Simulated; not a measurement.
# BiAgCs2Br6, a composed functional: a self-consistent calculation at fixed positions

Program: an electronic-structure code (development build), plane waves with its own PAW datasets. The cell matches entry 4131244 of the Crystallography Open Database, at 1.029 times its volume per atom.

## Input

Lengths are in Å, energies in eV and positions fractional. Keys for the starting density, mixing and convergence are left out.

```yaml
crystal:
  lattice:
    - [0.0, 5.669074, 5.669074]
    - [5.669074, 0.0, 5.669074]
    - [5.669074, 5.669074, 0.0]
  atoms:
    - { symbol: Bi, position: [0.0, 0.0, 0.0] }
    - { symbol: Ag, position: [0.5, 0.5, 0.5] }
    - { symbol: Cs, position: [0.25, 0.25, 0.25] }
    - { symbol: Cs, position: [0.75, 0.75, 0.75] }
    - { symbol: Br, position: [0.25055, 0.74945, 0.25055] }
    - { symbol: Br, position: [0.25055, 0.74945, 0.74945] }
    - { symbol: Br, position: [0.74945, 0.25055, 0.74945] }
    - { symbol: Br, position: [0.74945, 0.25055, 0.25055] }
    - { symbol: Br, position: [0.25055, 0.25055, 0.74945] }
    - { symbol: Br, position: [0.74945, 0.74945, 0.25055] }
kpoints:
  mp_grid: { grid: [2, 2, 2], shift: [0, 0, 0] }
magnetization:
  spin_polarized: false
scf:
  occupations: { method: fermi_dirac }
hamiltonian:
  pseudopotentials: { kind: paw }
  xc: { exchange: pbe, correlation: pbe, exx: { coeff: 0.244 } }
basis:
  ecutwfc: 420
```

## Result

The hybrid ran on the mesh above. Its free energy and density were then corrected to a 3×3×3 mesh, by adding the change that a PBE run showed between the two meshes.

- Free energy: -48060.9936 eV per cell, -4806.0994 eV per atom (its zero depends on the PAW datasets)
- Valence electrons: 94
- k-points at the start of the run: 3
- Spin: not polarised

Electrons near each atom are the smooth valence density's integral over a sphere (radii in Å: Bi 1.40, Ag 1.40, Cs 1.40, Br 1.40). The spheres may overlap, only waves up to 11 Å⁻¹ are summed, and the values aren't ionic charges.

| Atom | Electrons |
|---|---|
| Bi 1 | 12.55 |
| Ag 2 | 17.88 |
| Cs 3 | 6.67 |
| Cs 4 | 6.67 |
| Br 5 | 6.10 |
| Br 6 | 6.10 |
| Br 7 | 6.10 |
| Br 8 | 6.10 |
| Br 9 | 6.10 |
| Br 10 | 6.10 |

Long-wave Fourier components of the smooth valence density, as its integral over the cell times exp(-iG·r), in electrons:

| h k l | d, Å | Re | Im |
|---|---|---|---|
| 0 0 1 | 6.546 | -4.74 | 0.00 |
| 0 1 0 | 6.546 | -4.74 | 0.00 |
| 1 0 0 | 6.546 | -4.74 | 0.00 |
| 1 1 1 | 6.546 | -4.74 | 0.00 |
| 0 1 1 | 5.669 | 27.1 | 0.00 |
| 1 0 1 | 5.669 | 27.1 | 0.00 |
| 1 1 0 | 5.669 | 27.1 | 0.00 |
| 0 1 -1 | 4.009 | 25.4 | 0.00 |
| 1 0 -1 | 4.009 | 25.4 | 0.00 |
| 1 1 2 | 4.009 | 25.4 | 0.00 |
| 1 2 1 | 4.009 | 25.4 | 0.00 |
| 1 -1 0 | 4.009 | 25.4 | 0.00 |
| 2 1 1 | 4.009 | 25.4 | 0.00 |
| 0 1 2 | 3.419 | -4.92 | 0.00 |

This state isn't known to be the ground state.
